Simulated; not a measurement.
# Zn2Ga2Si2, a composed functional: a self-consistent calculation at fixed positions

Program: an electronic-structure code (development build), plane waves with its own PAW datasets. The cell is a known structure type with other elements put in, at an estimated volume. It was generated, and needn't be a real material.

## Input

Lengths are in Å, energies in eV and positions fractional. Keys for the starting density, mixing and convergence are left out.

```yaml
crystal:
  lattice:
    - [3.204043, 0.0, 0.0]
    - [0.0, 3.204043, 0.0]
    - [0.0, 0.0, 8.078818]
  atoms:
    - { symbol: Zn, position: [0.75, 0.75, 0.73063] }
    - { symbol: Zn, position: [0.25, 0.25, 0.26937] }
    - { symbol: Ga, position: [0.25, 0.25, 0.9146] }
    - { symbol: Ga, position: [0.75, 0.75, 0.0854] }
    - { symbol: Si, position: [0.75, 0.75, 0.4152] }
    - { symbol: Si, position: [0.25, 0.25, 0.5848] }
kpoints:
  mp_grid: { grid: [4, 4, 1], shift: [0, 0, 0] }
magnetization:
  spin_polarized: false
scf:
  occupations: { method: gaussian, width: 0.0208 }
hamiltonian:
  pseudopotentials: { kind: paw }
  xc:
    exchange: pbe
    correlation: pbe
    exx: { coeff: 0.272, omega: 0.329 }
basis:
  ecutwfc: 420
```

## Result

The hybrid ran on the mesh above. Its free energy and density were then corrected to a 6×6×3 mesh, by adding the change that a PBE run showed between the two meshes.

- Free energy: -15474.3777 eV per cell, -2579.0629 eV per atom (its zero depends on the PAW datasets)
- Valence electrons: 58
- k-points at the start of the run: 6
- Spin: not polarised

Electrons near each atom are the smooth valence density's integral over a sphere (radii in Å: Zn 1.40, Ga 1.40, Si 1.40). The spheres may overlap, only waves up to 11 Å⁻¹ are summed, and the values aren't ionic charges.

| Atom | Electrons |
|---|---|
| Zn 1 | 11.64 |
| Zn 2 | 11.64 |
| Ga 3 | 12.22 |
| Ga 4 | 12.22 |
| Si 5 | 3.56 |
| Si 6 | 3.56 |

Long-wave Fourier components of the smooth valence density, as its integral over the cell times exp(-iG·r), in electrons:

| h k l | d, Å | Re | Im |
|---|---|---|---|
| 0 0 1 | 8.079 | 12.4 | 0.00 |
| 0 0 2 | 4.039 | -6.90 | 0.00 |
| 0 1 1 | 2.978 | -6.42 | 0.00 |
| 0 1 -1 | 2.978 | 6.42 | 0.00 |
| 1 0 1 | 2.978 | -6.42 | 0.00 |
| 1 0 -1 | 2.978 | 6.42 | 0.00 |
| 0 0 3 | 2.693 | 5.07 | 0.00 |
| 0 1 2 | 2.510 | 17.1 | 0.00 |
| 0 1 -2 | 2.510 | -17.1 | 0.00 |
| 1 0 2 | 2.510 | 17.1 | 0.00 |
| 1 0 -2 | 2.510 | -17.1 | 0.00 |
| 1 1 0 | 2.266 | -29.8 | 0.00 |
| 1 -1 0 | 2.266 | 29.8 | 0.00 |
| 1 1 1 | 2.181 | -10.8 | 0.00 |

This state isn't known to be the ground state.
